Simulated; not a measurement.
# Cd2Ti2O6, r2SCAN: a self-consistent calculation at fixed positions

Program: an electronic-structure code (development build), plane waves with its own PAW datasets. The cell is a slab in vacuum. It was generated, and needn't be a real material.

## Input

Lengths are in Å, energies in eV and positions fractional. Keys for the starting density, mixing and convergence are left out.

```yaml
crystal:
  lattice:
    - [6.045221, 0.0, 0.0]
    - [-2.436058, 4.942227, 0.0]
    - [0.0, 0.0, 20.77851618]
  atoms:
    - { symbol: Cd, position: [0.894974, 0.591774, 0.54517135] }
    - { symbol: Cd, position: [0.994993, 0.684119, 0.40907637] }
    - { symbol: Ti, position: [0.364506, 0.361751, 0.5166447] }
    - { symbol: Ti, position: [0.482851, 0.941013, 0.44628389] }
    - { symbol: O, position: [0.699894, 0.677534, 0.47879121] }
    - { symbol: O, position: [0.592528, 0.573197, 0.59092363] }
    - { symbol: O, position: [0.641155, 0.165734, 0.54264946] }
    - { symbol: O, position: [0.1624, 0.624973, 0.4895571] }
    - { symbol: O, position: [0.050769, 0.04318, 0.5681696] }
    - { symbol: O, position: [0.229403, 0.069865, 0.42923497] }
kpoints:
  mp_grid: { grid: [4, 4, 1], shift: [0.0, 0.5, 0.0] }
magnetization:
  spin_polarized: false
scf:
  occupations: { method: fermi_dirac, width: 0.0398 }
  lower_state_search: "off"
hamiltonian:
  pseudopotentials: { kind: paw }
  xc: r2scan
efield:
  axis: 3
  dipole_correction: true
  amplitude: -0.279
basis:
  ecutwfc: 500
```

## Result

- Free energy: -24948.6339 eV per cell, -2494.8634 eV per atom (its zero depends on the PAW datasets)
- Energy extrapolated to zero smearing: -24948.6085 eV per cell
- Valence electrons: 100
- k-points at the start of the run: 8
- Spin: not polarised

Electrons near each atom are the smooth valence density's integral over a sphere (radii in Å: Cd 1.40, Ti 1.40, O 0.95). The spheres may overlap, only waves up to 11 Å⁻¹ are summed, and the values aren't ionic charges.

| Atom | Electrons |
|---|---|
| Cd 1 | 19.29 |
| Cd 2 | 18.95 |
| Ti 3 | 10.61 |
| Ti 4 | 10.65 |
| O 5 | 5.63 |
| O 6 | 5.48 |
| O 7 | 5.42 |
| O 8 | 5.73 |
| O 9 | 5.39 |
| O 10 | 5.65 |

Long-wave Fourier components of the smooth valence density, as its integral over the cell times exp(-iG·r), in electrons:

| h k l | d, Å | Re | Im |
|---|---|---|---|
| 0 0 1 | 20.779 | -92.0 | -4.06 |
| 0 0 2 | 10.389 | 70.5 | 5.64 |
| 0 0 3 | 6.926 | -42.0 | -3.53 |
| 1 0 0 | 5.422 | 13.8 | 3.33 |
| 1 0 1 | 5.247 | -17.7 | -7.54 |
| 1 0 -1 | 5.247 | -5.03 | 1.61 |
| 0 0 4 | 5.195 | 14.1 | -1.81 |
| 0 1 0 | 4.942 | -16.2 | 23.4 |
| 1 -1 0 | 4.882 | -2.66 | -35.1 |
| 0 1 1 | 4.808 | 23.2 | -25.3 |
| 0 1 -1 | 4.808 | 7.15 | -15.6 |
| 1 0 2 | 4.807 | 16.3 | 8.16 |
| 1 0 -2 | 4.807 | -6.32 | -4.22 |
| 1 -1 1 | 4.753 | -2.05 | 39.1 |

This state isn't known to be the ground state.
